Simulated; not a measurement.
# O6NiSr2Mo, PBEsol: a self-consistent calculation at fixed positions

Program: an electronic-structure code (development build), plane waves with its own PAW datasets. The cell is a slab in vacuum. It was generated, and needn't be a real material.

## Input

Lengths are in Å, energies in eV and positions fractional. Keys for the starting density, mixing and convergence are left out.

```yaml
crystal:
  lattice:
    - [5.413837, 0.0, 0.0]
    - [2.457454, 4.866699, 0.0]
    - [0.0, 0.0, 20.8981605]
  atoms:
    - { symbol: O, position: [0.356769, 0.798667, 0.46727049] }
    - { symbol: O, position: [0.489186, 0.592301, 0.56115319] }
    - { symbol: O, position: [0.923316, 0.648948, 0.57983456] }
    - { symbol: O, position: [0.849309, 0.868854, 0.46363628] }
    - { symbol: O, position: [0.830178, 0.366701, 0.46487844] }
    - { symbol: O, position: [0.498482, 0.102372, 0.59326564] }
    - { symbol: Ni, position: [0.613997, 0.754989, 0.5152895] }
    - { symbol: Sr, position: [0.36083, 0.341691, 0.46959914] }
    - { symbol: Sr, position: [0.932318, 0.091473, 0.58195137] }
    - { symbol: Mo, position: [0.022322, 0.045478, 0.40673436] }
kpoints:
  mp_grid: { grid: [4, 4, 1], shift: [0.0, 0.0, 0.0] }
magnetization:
  spin_polarized: false
scf:
  occupations: { method: fermi_dirac }
  lower_state_search: "off"
hamiltonian:
  pseudopotentials: { kind: paw }
  xc: pbesol
efield:
  axis: 3
  dipole_correction: true
basis:
  ecutwfc: 420
```

## Result

- Free energy: -21044.0280 eV per cell, -2104.4028 eV per atom (its zero depends on the PAW datasets)
- Energy extrapolated to zero smearing: -21043.8065 eV per cell
- Valence electrons: 88
- k-points at the start of the run: 10
- Spin: not polarised

Electrons near each atom are the smooth valence density's integral over a sphere (radii in Å: O 0.95, Ni 1.38, Sr 1.40, Mo 1.40). The spheres may overlap, only waves up to 11 Å⁻¹ are summed, and the values aren't ionic charges.

| Atom | Electrons |
|---|---|
| O 1 | 5.72 |
| O 2 | 5.60 |
| O 3 | 5.39 |
| O 4 | 5.56 |
| O 5 | 5.55 |
| O 6 | 5.36 |
| Ni 7 | 19.35 |
| Sr 8 | 8.06 |
| Sr 9 | 8.05 |
| Mo 10 | 12.59 |

Long-wave Fourier components of the smooth valence density, as its integral over the cell times exp(-iG·r), in electrons:

| h k l | d, Å | Re | Im |
|---|---|---|---|
| 0 0 1 | 20.898 | -80.7 | 1.67 |
| 0 0 2 | 10.449 | 61.3 | -2.87 |
| 0 0 3 | 6.966 | -36.4 | 2.92 |
| 0 0 4 | 5.224 | 13.6 | -1.32 |
| 0 1 0 | 4.867 | 11.1 | 12.4 |
| 1 0 0 | 4.833 | -3.18 | 13.5 |
| 0 1 1 | 4.740 | -11.2 | -16.4 |
| 0 1 -1 | 4.740 | -5.81 | -9.79 |
| 1 0 1 | 4.708 | 0.99 | -19.3 |
| 1 0 -1 | 4.708 | 8.92 | -6.50 |
| 1 1 0 | 4.627 | 2.65 | -11.6 |
| 1 1 1 | 4.518 | -3.54 | 4.91 |
| 1 1 -1 | 4.518 | 1.18 | 17.7 |
| 0 1 2 | 4.412 | 7.24 | 20.1 |

This state isn't known to be the ground state.
